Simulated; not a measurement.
# BaC2, PBE: a self-consistent calculation at fixed positions

Program: an electronic-structure code (development build), plane waves with its own PAW datasets. The cell is a known structure type with other elements put in, at an estimated volume. It was generated, and needn't be a real material.

## Input

Lengths are in Å, energies in eV and positions fractional. Keys for the starting density, mixing and convergence are left out.

```yaml
crystal:
  lattice:
    - [0.0, 4.339863, 0.0]
    - [4.339863, 0.0, 0.0]
    - [2.169932, 2.169932, -3.465256]
  atoms:
    - { symbol: Ba, position: [0.0, 0.0, 0.0] }
    - { symbol: C, position: [0.412, 0.412, 0.176] }
    - { symbol: C, position: [0.588, 0.588, 0.824] }
kpoints:
  mp_grid: { grid: [5, 5, 5], shift: [0.0, 0.0, 0.0] }
magnetization:
  spin_polarized: false
scf:
  occupations: { method: fermi_dirac, width: 0.1104 }
  lower_state_search: "off"
hamiltonian:
  pseudopotentials: { kind: paw }
  xc: pbe
basis:
  ecutwfc: 420
```

## Result

- Free energy: -6451.0821 eV per cell, -2150.3607 eV per atom (its zero depends on the PAW datasets)
- Energy extrapolated to zero smearing: -6451.0819 eV per cell
- Valence electrons: 18
- k-points at the start of the run: 18
- Spin: not polarised

Electrons near each atom are the smooth valence density's integral over a sphere (radii in Å: Ba 1.40, C 1.06). The spheres may overlap, only waves up to 11 Å⁻¹ are summed, and the values aren't ionic charges.

| Atom | Electrons |
|---|---|
| Ba 1 | 7.36 |
| C 2 | 4.31 |
| C 3 | 4.31 |

Long-wave Fourier components of the smooth valence density, as its integral over the cell times exp(-iG·r), in electrons:

| h k l | d, Å | Re | Im |
|---|---|---|---|
| 0 1 1 | 3.678 | -0.19 | 0.00 |
| 1 0 1 | 3.678 | -0.19 | 0.00 |
| 0 1 0 | 3.678 | -0.19 | 0.00 |
| 1 0 0 | 3.678 | -0.19 | 0.00 |
| 0 0 1 | 3.465 | 6.66 | 0.00 |
| 1 1 1 | 3.069 | 8.67 | 0.00 |
| 1 -1 0 | 3.069 | 8.67 | 0.00 |
| 1 1 2 | 2.297 | 3.14 | 0.00 |
| 1 1 0 | 2.297 | 3.14 | 0.00 |
| 1 -1 1 | 2.297 | 3.14 | 0.00 |
| 1 -1 -1 | 2.297 | 3.14 | 0.00 |
| 0 2 1 | 2.170 | 4.39 | 0.00 |
| 2 0 1 | 2.170 | 4.39 | 0.00 |
| 0 1 2 | 2.039 | 1.26 | 0.00 |

This state isn't known to be the ground state.
